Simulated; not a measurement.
# F6AgBr, r2SCAN with spin-orbit coupling: a self-consistent calculation at fixed positions

Program: an electronic-structure code (development build), plane waves with its own PAW datasets. The cell is a known structure type with other elements put in, then strained and with its atoms displaced. It was generated, and needn't be a real material.

## Input

Lengths are in Å, energies in eV and positions fractional. Keys for the starting density, mixing and convergence are left out.

```yaml
crystal:
  lattice:
    - [4.740312, -0.067759, -0.008849]
    - [-0.60402, 4.758125, -0.047498]
    - [-0.536822, -0.646949, 4.714749]
  atoms:
    - { symbol: F, position: [0.052992, 0.819832, 0.700713] }
    - { symbol: F, position: [0.712223, 0.116285, 0.826658] }
    - { symbol: F, position: [0.819247, 0.724323, 0.062008] }
    - { symbol: F, position: [0.932361, 0.183529, 0.307801] }
    - { symbol: F, position: [0.278506, 0.904876, 0.1907] }
    - { symbol: F, position: [0.163882, 0.315287, 0.921524] }
    - { symbol: Ag, position: [0.508141, 0.501516, 0.490217] }
    - { symbol: Br, position: [0.998868, 0.995944, 0.99007] }
kpoints:
  mp_grid: { grid: [4, 4, 4], shift: [0.0, 0.0, 0.0] }
magnetization:
  noncollinear: true
  spin_orbit: true
scf:
  occupations: { method: fermi_dirac }
hamiltonian:
  pseudopotentials: { kind: paw_fr }
  xc: r2scan
basis:
  ecutwfc: 500
```

## Result

- Free energy: -15229.1989 eV per cell, -1903.6499 eV per atom (its zero depends on the PAW datasets)
- Energy extrapolated to zero smearing: -15229.1988 eV per cell
- Valence electrons: 68
- k-points at the start of the run: 36
- Spin: spinor wavefunctions, with every site's spin moment under 0.01 μB

Electrons near each atom are the smooth valence density's integral over a sphere (radii in Å: F 0.96, Ag 1.40, Br 1.40). The spheres may overlap, only waves up to 11 Å⁻¹ are summed, and the values aren't ionic charges.

| Atom | Electrons |
|---|---|
| F 1 | 6.93 |
| F 2 | 6.85 |
| F 3 | 6.98 |
| F 4 | 6.83 |
| F 5 | 6.86 |
| F 6 | 6.86 |
| Ag 7 | 17.64 |
| Br 8 | 11.43 |

Long-wave Fourier components of the smooth valence density, as its integral over the cell times exp(-iG·r), in electrons:

| h k l | d, Å | Re | Im |
|---|---|---|---|
| 0 0 1 | 4.707 | 1.06 | -0.34 |
| 0 1 0 | 4.697 | 0.21 | -0.22 |
| 1 0 0 | 4.653 | 3.62 | 1.54 |
| 0 1 -1 | 3.601 | 15.2 | 0.41 |
| 1 -1 0 | 3.600 | 17.1 | 0.17 |
| 1 0 -1 | 3.553 | 19.3 | -1.56 |
| 1 0 1 | 3.109 | 14.0 | 1.38 |
| 0 1 1 | 3.103 | 15.9 | -0.12 |
| 1 1 0 | 3.073 | 17.4 | 0.07 |
| 1 -1 1 | 2.874 | -6.29 | 0.63 |
| 1 -1 -1 | 2.845 | -7.42 | 1.91 |
| 1 1 -1 | 2.822 | -5.23 | 3.18 |
| 1 1 1 | 2.380 | -30.9 | 0.67 |
| 0 0 2 | 2.353 | 4.16 | 3.10 |

This state isn't known to be the ground state.
